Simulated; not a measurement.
# SrAs2Pd4, r2SCAN: a self-consistent calculation at fixed positions

Program: an electronic-structure code (development build), plane waves with its own PAW datasets. The cell is a known structure type with other elements put in, then strained and with its atoms displaced. It was generated, and needn't be a real material.

## Input

Lengths are in Å, energies in eV and positions fractional. Keys for the starting density, mixing and convergence are left out.

```yaml
crystal:
  lattice:
    - [2.069972, 3.563779, 0.014708]
    - [-2.107932, 3.585695, 0.091308]
    - [-0.129819, -2.269313, 7.788696]
  atoms:
    - { symbol: Sr, position: [0.020786, 0.939337, 0.001405] }
    - { symbol: As, position: [0.218849, 0.255216, 0.738693] }
    - { symbol: As, position: [0.755008, 0.687446, 0.260035] }
    - { symbol: Pd, position: [0.191811, 0.118118, 0.412293] }
    - { symbol: Pd, position: [0.900878, 0.845041, 0.537106] }
    - { symbol: Pd, position: [0.43958, 0.427379, 0.322601] }
    - { symbol: Pd, position: [0.585818, 0.50803, 0.674337] }
kpoints:
  mp_grid: { grid: [5, 5, 3], shift: [0.0, 0.0, 0.5] }
magnetization:
  spin_polarized: false
scf:
  occupations: { method: fermi_dirac }
  lower_state_search: "off"
hamiltonian:
  pseudopotentials: { kind: paw }
  xc: r2scan
basis:
  ecutwfc: 500
```

## Result

- Free energy: -41228.8575 eV per cell, -5889.8368 eV per atom (its zero depends on the PAW datasets)
- Energy extrapolated to zero smearing: -41228.8015 eV per cell
- Valence electrons: 112
- k-points at the start of the run: 38
- Spin: not polarised

Electrons near each atom are the smooth valence density's integral over a sphere (radii in Å: Sr 1.40, As 1.40, Pd 1.40). The spheres may overlap, only waves up to 11 Å⁻¹ are summed, and the values aren't ionic charges.

| Atom | Electrons |
|---|---|
| Sr 1 | 8.10 |
| As 2 | 14.51 |
| As 3 | 14.87 |
| Pd 4 | 17.95 |
| Pd 5 | 17.89 |
| Pd 6 | 17.96 |
| Pd 7 | 17.74 |

Long-wave Fourier components of the smooth valence density, as its integral over the cell times exp(-iG·r), in electrons:

| h k l | d, Å | Re | Im |
|---|---|---|---|
| 0 0 1 | 7.818 | -38.9 | -5.13 |
| 0 0 2 | 3.909 | -15.0 | 5.53 |
| 0 1 0 | 3.604 | -7.38 | -1.94 |
| 1 0 0 | 3.540 | -0.17 | -3.23 |
| 1 1 -1 | 3.518 | -1.39 | -5.14 |
| 1 0 -1 | 3.449 | -2.03 | -1.24 |
| 1 1 0 | 3.446 | -1.57 | -1.02 |
| 0 1 -1 | 3.415 | -7.27 | 1.96 |
| 0 1 1 | 3.146 | 8.90 | 0.72 |
| 1 0 1 | 3.039 | 4.34 | 3.72 |
| 1 1 -2 | 3.013 | 7.91 | 15.6 |
| 1 1 1 | 2.883 | 4.81 | 1.63 |
| 1 0 -2 | 2.874 | 6.37 | 0.75 |
| 0 1 -2 | 2.804 | 16.9 | 4.61 |

This state isn't known to be the ground state.
